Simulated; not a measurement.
# Pd4Li8O8, a composed functional: a self-consistent calculation at fixed positions

Program: an electronic-structure code (development build), plane waves with its own PAW datasets. The cell is strained, with displaced atoms. It was generated, and needn't be a real material.

## Input

Lengths are in Å, energies in eV and positions fractional. Keys for the starting density, mixing and convergence are left out.

```yaml
crystal:
  lattice:
    - [0.03575, 6.017326, 0.028059]
    - [5.824076, -1.448569, 4.890308]
    - [1.86509, 1.493512, -4.78453]
  atoms:
    - { symbol: Pd, position: [0.999361, 0.035313, 0.00423] }
    - { symbol: Pd, position: [0.965616, 0.503451, 0.489557] }
    - { symbol: Pd, position: [0.519546, 0.002683, 0.977812] }
    - { symbol: Pd, position: [0.496631, 0.46488, 0.452447] }
    - { symbol: Li, position: [0.084482, 0.118602, 0.625983] }
    - { symbol: Li, position: [0.122178, 0.648174, 0.096458] }
    - { symbol: Li, position: [0.620597, 0.122984, 0.597093] }
    - { symbol: Li, position: [0.639242, 0.617632, 0.086253] }
    - { symbol: Li, position: [0.380371, 0.413868, 0.910949] }
    - { symbol: Li, position: [0.401655, 0.850617, 0.393696] }
    - { symbol: Li, position: [0.861288, 0.29888, 0.908937] }
    - { symbol: Li, position: [0.850649, 0.871007, 0.395568] }
    - { symbol: O, position: [0.333325, 0.071045, 0.773286] }
    - { symbol: O, position: [0.348089, 0.564857, 0.2533] }
    - { symbol: O, position: [0.795939, 0.089097, 0.790399] }
    - { symbol: O, position: [0.816212, 0.598066, 0.266672] }
    - { symbol: O, position: [0.163928, 0.441829, 0.704402] }
    - { symbol: O, position: [0.181384, 0.930331, 0.224694] }
    - { symbol: O, position: [0.685119, 0.420233, 0.751721] }
    - { symbol: O, position: [0.65094, 0.903275, 0.192533] }
kpoints:
  mp_grid: { grid: [3, 3, 4], shift: [0.0, 0.0, 0.5] }
magnetization:
  spin_polarized: false
scf:
  occupations: { method: fermi_dirac }
  lower_state_search: "off"
hamiltonian:
  pseudopotentials: { kind: paw }
  xc: { exchange: b88, correlation: vwn5 }
basis:
  ecutwfc: 420
```

## Result

- Free energy: -34449.2828 eV per cell, -1722.4641 eV per atom (its zero depends on the PAW datasets)
- Energy extrapolated to zero smearing: -34449.2599 eV per cell
- Valence electrons: 144
- k-points at the start of the run: 18
- Spin: not polarised

Electrons near each atom are the smooth valence density's integral over a sphere (radii in Å: Pd 1.40, Li 1.40, O 0.95). The spheres may overlap, only waves up to 11 Å⁻¹ are summed, and the values aren't ionic charges.

| Atom | Electrons |
|---|---|
| Pd 1 | 17.31 |
| Pd 2 | 17.34 |
| Pd 3 | 17.86 |
| Pd 4 | 17.36 |
| Li 5 | 4.04 |
| Li 6 | 3.56 |
| Li 7 | 4.20 |
| Li 8 | 4.95 |
| Li 9 | 4.24 |
| Li 10 | 4.11 |
| Li 11 | 4.66 |
| Li 12 | 3.59 |
| O 13 | 5.70 |
| O 14 | 5.73 |
| O 15 | 5.94 |
| O 16 | 5.73 |
| O 17 | 5.64 |
| O 18 | 5.63 |
| O 19 | 5.68 |
| O 20 | 5.75 |

Long-wave Fourier components of the smooth valence density, as the integral over the cell of the density times exp(-iG·r), in electrons:

| h k l | d, Å | Re | Im |
|---|---|---|---|
| 0 1 0 | 7.208 | 0.14 | -5.73 |
| 1 0 0 | 5.758 | -2.99 | 7.33 |
| 0 0 1 | 4.863 | 4.01 | -3.71 |
| 0 1 -1 | 4.816 | 27.3 | -8.08 |
| 1 -1 0 | 4.712 | -1.15 | 0.27 |
| 1 -1 1 | 4.371 | -1.20 | 0.31 |
| 1 1 0 | 4.312 | 0.42 | -1.31 |
| 1 0 1 | 4.231 | -2.58 | 3.25 |
| 0 2 0 | 3.604 | 69.6 | -2.85 |
| 0 1 1 | 3.537 | 71.5 | 6.10 |
| 0 2 -1 | 3.483 | -2.71 | -10.5 |
| 1 -2 1 | 3.385 | -1.66 | 0.75 |
| 1 0 -1 | 3.352 | -0.24 | -1.36 |
| 1 1 -1 | 3.258 | 4.03 | 1.20 |

This state isn't known to be the ground state.
